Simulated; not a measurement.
# La2Cu2Si2, revPBE: a self-consistent calculation at fixed positions

Program: an electronic-structure code (development build), plane waves with its own PAW datasets. The cell is strained, with displaced atoms. It was generated, and needn't be a real material.

## Input

Lengths are in Å, energies in eV and positions fractional. Keys for the starting density, mixing and convergence are left out.

```yaml
crystal:
  lattice:
    - [4.128094, 0.192814, 0.003508]
    - [-1.897065, 3.550759, -0.008831]
    - [0.006707, -0.015622, 8.335884]
  atoms:
    - { symbol: La, position: [0.899425, 0.002747, 0.989324] }
    - { symbol: La, position: [0.946922, 0.036836, 0.492873] }
    - { symbol: Cu, position: [0.215905, 0.598254, 0.274916] }
    - { symbol: Cu, position: [0.560064, 0.307844, 0.774626] }
    - { symbol: Si, position: [0.308427, 0.598727, 0.768529] }
    - { symbol: Si, position: [0.697078, 0.31551, 0.224965] }
kpoints:
  mp_grid: { grid: [5, 5, 2], shift: [0.5, 0.5, 0.5] }
magnetization:
  spin_polarized: false
scf:
  occupations: { method: fermi_dirac }
  lower_state_search: "off"
hamiltonian:
  pseudopotentials: { kind: paw }
  xc: revpbe
basis:
  ecutwfc: 420
```

## Result

- Free energy: -27047.7918 eV per cell, -4507.9653 eV per atom (its zero depends on the PAW datasets)
- Energy extrapolated to zero smearing: -27047.7411 eV per cell
- Valence electrons: 68
- k-points at the start of the run: 25
- Spin: not polarised

Electrons near each atom are the smooth valence density's integral over a sphere (radii in Å: La 1.40, Cu 1.40, Si 1.40). The spheres may overlap, only waves up to 11 Å⁻¹ are summed, and the values aren't ionic charges.

| Atom | Electrons |
|---|---|
| La 1 | 8.36 |
| La 2 | 8.25 |
| Cu 3 | 18.87 |
| Cu 4 | 19.03 |
| Si 5 | 4.14 |
| Si 6 | 3.83 |

Long-wave Fourier components of the smooth valence density, as the integral over the cell of the density times exp(-iG·r), in electrons:

| h k l | d, Å | Re | Im |
|---|---|---|---|
| 0 0 1 | 8.336 | 0.94 | 0.24 |
| 0 0 2 | 4.168 | -23.0 | 11.3 |
| 1 0 0 | 3.732 | -2.92 | -4.51 |
| 0 1 0 | 3.635 | -10.1 | -7.56 |
| 1 -1 0 | 3.447 | -4.95 | 1.19 |
| 1 0 -1 | 3.406 | 14.0 | 22.0 |
| 1 0 1 | 3.406 | -21.1 | -12.8 |
| 0 1 -1 | 3.337 | -19.5 | -9.10 |
| 0 1 1 | 3.328 | 21.5 | 3.69 |
| 1 -1 1 | 3.190 | 23.8 | 7.96 |
| 1 -1 -1 | 3.182 | -21.2 | -15.1 |
| 1 0 -2 | 2.781 | 13.4 | 13.6 |
| 1 0 2 | 2.780 | 18.8 | 8.89 |
| 0 0 3 | 2.779 | -0.58 | 0.12 |

This state isn't known to be the ground state.
